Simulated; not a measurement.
# B2In6, r2SCAN: a self-consistent calculation at fixed positions

Program: an electronic-structure code (development build), plane waves with its own PAW datasets. The cell is a known structure type with other elements put in, then strained and with its atoms displaced. It was generated, and needn't be a real material.

## Input

Lengths are in Å, energies in eV and positions fractional. Keys for the starting density, mixing and convergence are left out.

```yaml
crystal:
  lattice:
    - [5.583725, 0.01992, 0.092648]
    - [0.01992, 5.202396, 0.082179]
    - [0.092648, 0.082179, 5.435913]
  atoms:
    - { symbol: B, position: [0.99915, 0.006728, 0.97617] }
    - { symbol: B, position: [0.493822, 0.50192, 0.5298] }
    - { symbol: In, position: [0.269383, 0.986944, 0.507784] }
    - { symbol: In, position: [0.484721, 0.765405, 0.998711] }
    - { symbol: In, position: [0.755054, 0.974011, 0.465416] }
    - { symbol: In, position: [0.481838, 0.21672, 0.995537] }
    - { symbol: In, position: [0.01294, 0.560981, 0.734799] }
    - { symbol: In, position: [0.016909, 0.506892, 0.244621] }
kpoints:
  mp_grid: { grid: [3, 4, 4], shift: [0.5, 0.5, 0.5] }
magnetization:
  spin_polarized: false
scf:
  occupations: { method: cold, width: 0.0381 }
  lower_state_search: "off"
hamiltonian:
  pseudopotentials: { kind: paw }
  xc: r2scan
basis:
  ecutwfc: 500
```

## Result

- Free energy: -33975.1506 eV per cell, -4246.8938 eV per atom (its zero depends on the PAW datasets)
- Energy extrapolated to zero smearing: -33975.1505 eV per cell
- Valence electrons: 84
- k-points at the start of the run: 24
- Spin: not polarised

Electrons near each atom are the smooth valence density's integral over a sphere (radii in Å: B 1.15, In 1.40). The spheres may overlap, only waves up to 11 Å⁻¹ are summed, and the values aren't ionic charges.

| Atom | Electrons |
|---|---|
| B 1 | 2.19 |
| B 2 | 2.18 |
| In 3 | 11.55 |
| In 4 | 11.66 |
| In 5 | 11.51 |
| In 6 | 11.63 |
| In 7 | 11.55 |
| In 8 | 11.51 |

Long-wave Fourier components of the smooth valence density, as its integral over the cell times exp(-iG·r), in electrons:

| h k l | d, Å | Re | Im |
|---|---|---|---|
| 1 0 0 | 5.581 | -0.93 | -4.28 |
| 0 0 1 | 5.432 | -0.41 | -0.67 |
| 0 1 0 | 5.200 | 3.80 | 7.05 |
| 1 0 1 | 3.959 | -12.2 | -2.21 |
| 1 0 -1 | 3.829 | -16.3 | -1.13 |
| 1 1 0 | 3.817 | -17.8 | 4.83 |
| 0 1 1 | 3.815 | -13.4 | -3.25 |
| 1 -1 0 | 3.792 | -16.6 | -2.04 |
| 0 1 -1 | 3.700 | -8.22 | -1.58 |
| 1 1 1 | 3.192 | -1.21 | 0.83 |
| 1 -1 1 | 3.110 | 3.26 | 0.70 |
| 1 -1 -1 | 3.109 | -6.63 | -0.07 |
| 1 1 -1 | 3.058 | -0.35 | -1.88 |
| 2 0 0 | 2.791 | 16.2 | 2.56 |

This state isn't known to be the ground state.
